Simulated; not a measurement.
# O6F2Rb6B2, a composed functional: a self-consistent calculation at fixed positions

Program: an electronic-structure code (development build), plane waves with its own PAW datasets. The cell is a known structure type with other elements put in, at an estimated volume, with no exact symmetry. It was generated, and needn't be a real material.

## Input

Lengths are in Å, energies in eV and positions fractional. Keys for the starting density, mixing and convergence are left out.

```yaml
crystal:
  lattice:
    - [3.83358557, 2.25301181, 5.77082935]
    - [-3.96187909, 2.30108153, 5.83805084]
    - [-0.02251742, -4.53869879, 5.79849689]
  atoms:
    - { symbol: O, position: [0.93321, 0.730456, 0.595376] }
    - { symbol: O, position: [0.553648, 0.917986, 0.76623] }
    - { symbol: O, position: [0.753869, 0.589749, 0.918572] }
    - { symbol: O, position: [0.051701, 0.254904, 0.436758] }
    - { symbol: O, position: [0.404372, 0.096284, 0.234197] }
    - { symbol: O, position: [0.245891, 0.441987, 0.080094] }
    - { symbol: F, position: [0.033317, 0.989198, 0.986047] }
    - { symbol: F, position: [0.489696, 0.509626, 0.494119] }
    - { symbol: Rb, position: [0.335123, 0.74779, 0.172422] }
    - { symbol: Rb, position: [0.176747, 0.315421, 0.737491] }
    - { symbol: Rb, position: [0.771632, 0.156851, 0.33631] }
    - { symbol: Rb, position: [0.678139, 0.250161, 0.802747] }
    - { symbol: Rb, position: [0.812621, 0.683912, 0.241315] }
    - { symbol: Rb, position: [0.252601, 0.834885, 0.666954] }
    - { symbol: B, position: [0.76696, 0.738408, 0.745911] }
    - { symbol: B, position: [0.258692, 0.240145, 0.235406] }
kpoints:
  mp_grid: { grid: [3, 3, 3], shift: [0.0, 0.5, 0.5] }
magnetization:
  spin_polarized: false
scf:
  occupations: { method: fermi_dirac, width: 0.0591 }
  lower_state_search: "off"
hamiltonian:
  pseudopotentials: { kind: paw }
  xc: { exchange: { rpw86: 0.87, slater: 0.13 }, correlation: pbesol }
basis:
  ecutwfc: 420
```

## Result

- Free energy: -25106.0651 eV per cell, -1569.1291 eV per atom (its zero depends on the PAW datasets)
- Energy extrapolated to zero smearing: -25105.9852 eV per cell
- Valence electrons: 110
- k-points at the start of the run: 14
- Spin: not polarised

Electrons near each atom are the smooth valence density's integral over a sphere (radii in Å: O 0.95, F 0.96, Rb 1.40, B 1.15). The spheres may overlap, only waves up to 11 Å⁻¹ are summed, and the values aren't ionic charges.

| Atom | Electrons |
|---|---|
| O 1 | 5.90 |
| O 2 | 5.59 |
| O 3 | 5.82 |
| O 4 | 5.57 |
| O 5 | 6.04 |
| O 6 | 5.66 |
| F 7 | 6.68 |
| F 8 | 6.69 |
| Rb 9 | 7.49 |
| Rb 10 | 7.48 |
| Rb 11 | 7.46 |
| Rb 12 | 7.46 |
| Rb 13 | 7.46 |
| Rb 14 | 7.48 |
| B 15 | 6.00 |
| B 16 | 5.81 |

Long-wave Fourier components of the smooth valence density, as its integral over the cell times exp(-iG·r), in electrons:

| h k l | d, Å | Re | Im |
|---|---|---|---|
| 0 1 0 | 6.370 | 0.34 | 1.64 |
| 0 0 1 | 6.343 | -0.50 | 1.95 |
| 1 0 0 | 6.248 | 0.83 | -2.42 |
| 1 1 1 | 5.802 | -1.87 | -0.65 |
| 1 1 0 | 5.370 | -1.98 | -3.27 |
| 0 1 1 | 5.361 | -0.48 | 3.61 |
| 1 0 1 | 5.319 | -3.53 | -0.47 |
| 0 1 -1 | 3.946 | 6.71 | 2.01 |
| 1 0 -1 | 3.905 | 4.57 | -2.53 |
| 1 -1 0 | 3.897 | 6.20 | -0.33 |
| 1 2 1 | 3.692 | 26.9 | -0.04 |
| 1 1 2 | 3.665 | 27.4 | 2.04 |
| 2 1 1 | 3.631 | 25.1 | -3.65 |
| 1 1 -1 | 3.345 | -3.18 | 0.52 |

This state isn't known to be the ground state.
